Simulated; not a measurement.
# O2Rb2Hg, a composed functional: a self-consistent calculation at fixed positions

Program: an electronic-structure code (development build), plane waves with its own PAW datasets. The cell is a known structure type with other elements put in, at an estimated volume, with no exact symmetry. It was generated, and needn't be a real material.

## Input

Lengths are in Å, energies in eV and positions fractional. Keys for the starting density, mixing and convergence are left out.

```yaml
crystal:
  lattice:
    - [-0.09326211, 4.02445045, 0.11750186]
    - [4.04795486, -0.09326211, 0.01830347]
    - [1.94590247, 1.76373564, -7.15048349]
  atoms:
    - { symbol: O, position: [0.128398, 0.156304, 0.72695] }
    - { symbol: O, position: [0.846517, 0.858451, 0.276143] }
    - { symbol: Rb, position: [0.333883, 0.324196, 0.328381] }
    - { symbol: Rb, position: [0.66062, 0.646739, 0.681059] }
    - { symbol: Hg, position: [0.990062, 0.986463, 0.00318] }
kpoints:
  mp_grid: { grid: [5, 5, 3], shift: [0.0, 0.0, 0.5] }
magnetization:
  spin_polarized: false
scf:
  occupations: { method: fermi_dirac }
  lower_state_search: "off"
hamiltonian:
  pseudopotentials: { kind: paw }
  xc: { exchange: r2scan, correlation: pbesol }
basis:
  ecutwfc: 500
```

## Result

- Free energy: -21551.5732 eV per cell, -4310.3146 eV per atom (its zero depends on the PAW datasets)
- Energy extrapolated to zero smearing: -21551.5732 eV per cell
- Valence electrons: 50
- k-points at the start of the run: 38
- Spin: not polarised

Electrons near each atom are the smooth valence density's integral over a sphere (radii in Å: O 0.95, Rb 1.40, Hg 1.40). The spheres may overlap, only waves up to 11 Å⁻¹ are summed, and the values aren't ionic charges.

| Atom | Electrons |
|---|---|
| O 1 | 5.62 |
| O 2 | 5.64 |
| Rb 3 | 7.51 |
| Rb 4 | 7.51 |
| Hg 5 | 18.84 |

Long-wave Fourier components of the smooth valence density, as the integral over the cell of the density times exp(-iG·r), in electrons:

| h k l | d, Å | Re | Im |
|---|---|---|---|
| 0 0 1 | 7.209 | 9.49 | -0.14 |
| 1 0 0 | 3.928 | 15.8 | 1.35 |
| 0 1 0 | 3.905 | 15.3 | 0.45 |
| 0 1 1 | 3.883 | 16.5 | 0.21 |
| 1 0 1 | 3.813 | 15.8 | 1.18 |
| 0 0 2 | 3.605 | -1.93 | 0.00 |
| 1 0 -1 | 3.173 | 13.8 | 0.77 |
| 0 1 -1 | 3.111 | 13.1 | 2.70 |
| 0 1 2 | 3.078 | 13.8 | 1.34 |
| 1 0 2 | 2.998 | 13.2 | -0.52 |
| 1 -1 0 | 2.919 | 29.0 | 0.24 |
| 1 1 1 | 2.786 | 27.6 | 2.27 |
| 1 -1 -1 | 2.738 | 7.19 | 0.00 |
| 1 -1 1 | 2.674 | 6.41 | -0.35 |

This state isn't known to be the ground state.
